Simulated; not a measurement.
# O2Ga6, LDA with spin-orbit coupling: a self-consistent calculation at fixed positions

Program: an electronic-structure code (development build), plane waves with its own PAW datasets. The cell is a known structure type with other elements put in, at an estimated volume. It was generated, and needn't be a real material.

## Input

Lengths are in Å, energies in eV and positions fractional. Keys for the starting density, mixing and convergence are left out.

```yaml
crystal:
  lattice:
    - [3.124814, 0.0, 0.0]
    - [1.562407, -4.459447, 0.0]
    - [0.0, 0.0, -8.229539]
  atoms:
    - { symbol: O, position: [0.2357, 0.5286, 0.636] }
    - { symbol: O, position: [0.7643, 0.4714, 0.136] }
    - { symbol: Ga, position: [0.636, 0.728, 0.419] }
    - { symbol: Ga, position: [0.364, 0.272, 0.919] }
    - { symbol: Ga, position: [0.9507, 0.0986, 0.642] }
    - { symbol: Ga, position: [0.0493, 0.9014, 0.142] }
    - { symbol: Ga, position: [0.6329, 0.7342, 0.841] }
    - { symbol: Ga, position: [0.3671, 0.2658, 0.341] }
kpoints:
  mp_grid: { grid: [6, 4, 3], shift: [0.0, 0.0, 0.0] }
magnetization:
  noncollinear: true
  spin_orbit: true
scf:
  occupations: { method: fermi_dirac }
hamiltonian:
  pseudopotentials: { kind: paw_fr }
  xc: lda
basis:
  ecutwfc: 420
```

## Result

- Free energy: -23349.0244 eV per cell, -2918.6280 eV per atom (its zero depends on the PAW datasets)
- Energy extrapolated to zero smearing: -23348.9868 eV per cell
- Valence electrons: 90
- k-points at the start of the run: 28
- Spin: spinor wavefunctions, with every site's spin moment under 0.01 μB

Electrons near each atom are the smooth valence density's integral over a sphere (radii in Å: O 0.95, Ga 1.40). The spheres may overlap, only waves up to 11 Å⁻¹ are summed, and the values aren't ionic charges.

| Atom | Electrons |
|---|---|
| O 1 | 5.45 |
| O 2 | 5.45 |
| Ga 3 | 11.99 |
| Ga 4 | 11.99 |
| Ga 5 | 11.90 |
| Ga 6 | 11.90 |
| Ga 7 | 12.03 |
| Ga 8 | 12.03 |

Long-wave Fourier components of the smooth valence density, as its integral over the cell times exp(-iG·r), in electrons:

| h k l | d, Å | Re | Im |
|---|---|---|---|
| 0 1 0 | 4.459 | 2.09 | 0.00 |
| 0 0 2 | 4.115 | -3.52 | 6.25 |
| 0 1 1 | 3.921 | 0.65 | -0.41 |
| 0 1 -1 | 3.921 | -0.65 | -0.41 |
| 0 1 2 | 3.024 | -2.52 | -9.51 |
| 0 1 -2 | 3.024 | -2.52 | 9.51 |
| 1 0 0 | 2.949 | -5.95 | 0.00 |
| 1 1 0 | 2.949 | -5.95 | 0.00 |
| 1 0 1 | 2.776 | -2.20 | -2.24 |
| 1 0 -1 | 2.776 | 2.20 | -2.24 |
| 1 1 1 | 2.776 | 2.20 | 2.24 |
| 1 1 -1 | 2.776 | -2.20 | 2.24 |
| 1 0 2 | 2.397 | -4.34 | -33.9 |
| 1 0 -2 | 2.397 | -4.34 | 33.9 |

This state isn't known to be the ground state.
